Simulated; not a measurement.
# F6Cs2Mn, r2SCAN: a self-consistent calculation at fixed positions

Program: an electronic-structure code (development build), plane waves with its own PAW datasets. The cell is a known structure type with other elements put in, at an estimated volume. It was generated, and needn't be a real material.

## Input

Lengths are in Å, energies in eV and positions fractional. Keys for the starting density, mixing and convergence are left out.

```yaml
crystal:
  lattice:
    - [-3.110495, 3.110495, 4.395911]
    - [3.110495, -3.110495, 4.395911]
    - [3.110495, 3.110495, -4.395911]
  atoms:
    - { symbol: F, position: [0.199, 0.199, 0.0] }
    - { symbol: F, position: [0.801, 0.801, 0.0] }
    - { symbol: F, position: [0.197, 0.197, 0.394] }
    - { symbol: F, position: [0.197, 0.803, 0.0] }
    - { symbol: F, position: [0.803, 0.803, 0.606] }
    - { symbol: F, position: [0.803, 0.197, 0.0] }
    - { symbol: Cs, position: [0.75, 0.25, 0.5] }
    - { symbol: Cs, position: [0.25, 0.75, 0.5] }
    - { symbol: Mn, position: [0.0, 0.0, 0.0] }
kpoints:
  mp_grid: { grid: [4, 4, 4], shift: [0.0, 0.0, 0.0] }
magnetization:
  spin_polarized: false
scf:
  occupations: { method: fermi_dirac, width: 0.0414 }
  lower_state_search: "off"
hamiltonian:
  pseudopotentials: { kind: paw }
  xc: r2scan
basis:
  ecutwfc: 500
```

## Result

- Free energy: -20140.7889 eV per cell, -2237.8654 eV per atom (its zero depends on the PAW datasets)
- Energy extrapolated to zero smearing: -20140.7088 eV per cell
- Valence electrons: 75
- k-points at the start of the run: 13
- Spin: not polarised

Electrons near each atom are the smooth valence density's integral over a sphere (radii in Å: F 0.96, Cs 1.40, Mn 1.40). The spheres may overlap, only waves up to 11 Å⁻¹ are summed, and the values aren't ionic charges.

| Atom | Electrons |
|---|---|
| F 1 | 6.78 |
| F 2 | 6.78 |
| F 3 | 6.79 |
| F 4 | 6.79 |
| F 5 | 6.79 |
| F 6 | 6.79 |
| Cs 7 | 6.69 |
| Cs 8 | 6.69 |
| Mn 9 | 18.01 |

Long-wave Fourier components of the smooth valence density, as its integral over the cell times exp(-iG·r), in electrons:

| h k l | d, Å | Re | Im |
|---|---|---|---|
| 0 1 0 | 5.078 | 25.2 | 0.00 |
| 0 1 -1 | 5.078 | 25.2 | 0.00 |
| 1 0 0 | 5.078 | 25.2 | 0.00 |
| 1 0 -1 | 5.078 | 25.2 | 0.00 |
| 0 0 1 | 4.399 | 17.1 | 0.00 |
| 1 -1 0 | 4.399 | 17.1 | 0.00 |
| 1 1 -1 | 4.396 | 16.9 | 0.00 |
| 1 -1 1 | 3.111 | 10.3 | 0.00 |
| 1 -1 -1 | 3.111 | 10.3 | 0.00 |
| 0 2 -1 | 3.109 | 10.1 | 0.00 |
| 1 1 0 | 3.109 | 10.1 | 0.00 |
| 1 1 -2 | 3.109 | 10.1 | 0.00 |
| 2 0 -1 | 3.109 | 10.1 | 0.00 |
| 2 -1 0 | 2.652 | 7.32 | 0.00 |

This state isn't known to be the ground state.
